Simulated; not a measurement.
# OsScSr2O6, r2SCAN: a self-consistent calculation at fixed positions

Program: an electronic-structure code (development build), plane waves with its own PAW datasets. The cell is a known structure type with other elements put in, at an estimated volume. It was generated, and needn't be a real material.

## Input

Lengths are in Å, energies in eV and positions fractional. Keys for the starting density, mixing and convergence are left out.

```yaml
crystal:
  lattice:
    - [0.0, 4.04256391, 4.04256391]
    - [4.04256391, 0.0, 4.04256391]
    - [4.04256391, 4.04256391, 0.0]
  atoms:
    - { symbol: Os, position: [0.0, 0.0, 0.0], spin: 3.0 }
    - { symbol: Sc, position: [0.5, 0.5, 0.5] }
    - { symbol: Sr, position: [0.25, 0.25, 0.25] }
    - { symbol: Sr, position: [0.75, 0.75, 0.75] }
    - { symbol: O, position: [0.762209831, 0.237790169, 0.237790169] }
    - { symbol: O, position: [0.237790169, 0.762209831, 0.762209831] }
    - { symbol: O, position: [0.237790169, 0.762209831, 0.237790169] }
    - { symbol: O, position: [0.762209831, 0.237790169, 0.762209831] }
    - { symbol: O, position: [0.237790169, 0.237790169, 0.762209831] }
    - { symbol: O, position: [0.762209831, 0.762209831, 0.237790169] }
kpoints:
  mp_grid: { grid: [4, 4, 4], shift: [0.0, 0.0, 0.0] }
magnetization:
  spin_polarized: true
scf:
  occupations: { method: fermi_dirac }
hamiltonian:
  pseudopotentials: { kind: paw }
  xc: r2scan
basis:
  ecutwfc: 500
```

## Result

- Free energy: -24071.8760 eV per cell, -2407.1876 eV per atom (its zero depends on the PAW datasets)
- Energy extrapolated to zero smearing: -24071.8654 eV per cell
- Valence electrons: 83
- k-points at the start of the run: 8
- Spin: collinear
- Total spin moment of the cell: about 3.0 μB

Electrons near each atom are the smooth valence density's integral over a sphere (radii in Å: Os 1.40, Sc 1.40, Sr 1.40, O 0.95). The spheres may overlap, only waves up to 11 Å⁻¹ are summed, and the values aren't ionic charges. The spin moments are the program's own, from other spheres that don't overlap.

| Atom | Electrons | Spin moment, μB |
|---|---|---|
| Os 1 | 15.83 | 1.29 |
| Sc 2 | 9.94 | 0.02 |
| Sr 3 | 7.98 | 0.01 |
| Sr 4 | 7.98 | 0.01 |
| O 5 | 5.78 | 0.11 |
| O 6 | 5.78 | 0.11 |
| O 7 | 5.78 | 0.11 |
| O 8 | 5.78 | 0.11 |
| O 9 | 5.78 | 0.11 |
| O 10 | 5.78 | 0.11 |

Long-wave Fourier components of the smooth valence density, as the integral over the cell of the density times exp(-iG·r), in electrons:

| h k l | d, Å | Re | Im |
|---|---|---|---|
| 0 0 1 | 4.668 | 6.30 | 0.00 |
| 0 1 0 | 4.668 | 6.30 | 0.00 |
| 1 0 0 | 4.668 | 6.30 | 0.00 |
| 1 1 1 | 4.668 | 6.30 | 0.00 |
| 0 1 1 | 4.043 | 17.1 | 0.00 |
| 1 0 1 | 4.043 | 17.1 | 0.00 |
| 1 1 0 | 4.043 | 17.1 | 0.00 |
| 0 1 -1 | 2.858 | 14.5 | 0.00 |
| 1 0 -1 | 2.858 | 14.5 | 0.00 |
| 1 1 2 | 2.858 | 14.5 | 0.00 |
| 1 2 1 | 2.858 | 14.5 | 0.00 |
| 1 -1 0 | 2.858 | 14.5 | 0.00 |
| 2 1 1 | 2.858 | 14.5 | 0.00 |
| 0 1 2 | 2.438 | 1.26 | 0.00 |

This state isn't known to be the ground state.
